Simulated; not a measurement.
# SbNaF6, B3LYP5: a self-consistent calculation at fixed positions

Program: an electronic-structure code (development build), plane waves with its own PAW datasets. The cell is strained, with displaced atoms. It was generated, and needn't be a real material.

## Input

Lengths are in Å, energies in eV and positions fractional. Keys for the starting density, mixing and convergence are left out.

```yaml
crystal:
  lattice:
    - [-0.003503, 4.21903, 4.236888]
    - [4.229062, -0.001594, 4.234978]
    - [4.2413, 4.229359, -0.013832]
  atoms:
    - { symbol: Sb, position: [0.017105, 0.97723, 0.993897] }
    - { symbol: Na, position: [0.50904, 0.481632, 0.510876] }
    - { symbol: F, position: [0.785554, 0.236723, 0.214358] }
    - { symbol: F, position: [0.202592, 0.779189, 0.234491] }
    - { symbol: F, position: [0.25101, 0.76184, 0.772877] }
    - { symbol: F, position: [0.760366, 0.222593, 0.788199] }
    - { symbol: F, position: [0.234333, 0.228214, 0.781257] }
    - { symbol: F, position: [0.781391, 0.780239, 0.211244] }
kpoints:
  mp_grid: { grid: [2, 2, 2], shift: [0, 0, 0] }
magnetization:
  spin_polarized: false
scf:
  occupations: { method: fermi_dirac }
hamiltonian:
  pseudopotentials: { kind: paw }
  xc: b3lyp5
basis:
  ecutwfc: 420
```

## Result

The hybrid ran on the mesh above. Its free energy and density were then corrected to a 4×4×4 mesh, by adding the change that a BLYP run showed between the two meshes.

- Free energy: -12845.0244 eV per cell, -1605.6280 eV per atom (its zero depends on the PAW datasets)
- Valence electrons: 66
- k-points at the start of the run: 8
- Spin: not polarised

Electrons near each atom are the smooth valence density's integral over a sphere (radii in Å: Sb 1.40, Na 1.40, F 0.96). The spheres may overlap, only waves up to 11 Å⁻¹ are summed, and the values aren't ionic charges.

| Atom | Electrons |
|---|---|
| Sb 1 | 14.21 |
| Na 2 | 8.31 |
| F 3 | 6.72 |
| F 4 | 6.81 |
| F 5 | 6.78 |
| F 6 | 6.74 |
| F 7 | 6.72 |
| F 8 | 6.79 |

Long-wave Fourier components of the smooth valence density, as its integral over the cell times exp(-iG·r), in electrons:

| h k l | d, Å | Re | Im |
|---|---|---|---|
| 0 0 1 | 4.904 | 11.1 | 0.94 |
| 1 0 0 | 4.888 | 9.22 | -0.67 |
| 0 1 0 | 4.885 | 9.00 | 0.51 |
| 1 1 1 | 4.883 | 9.00 | 0.70 |
| 1 1 0 | 4.243 | 31.0 | 1.72 |
| 0 1 1 | 4.237 | 30.7 | 0.69 |
| 1 0 1 | 4.225 | 31.1 | -3.45 |
| 1 0 -1 | 3.004 | 5.32 | 3.26 |
| 0 1 -1 | 2.998 | 5.52 | 1.58 |
| 1 1 2 | 2.995 | 5.34 | 0.77 |
| 1 2 1 | 2.993 | 4.68 | 4.49 |
| 2 1 1 | 2.990 | 5.19 | -3.26 |
| 1 -1 0 | 2.989 | 4.90 | -3.51 |
| 1 1 -1 | 2.562 | 0.12 | -0.31 |

This state isn't known to be the ground state.
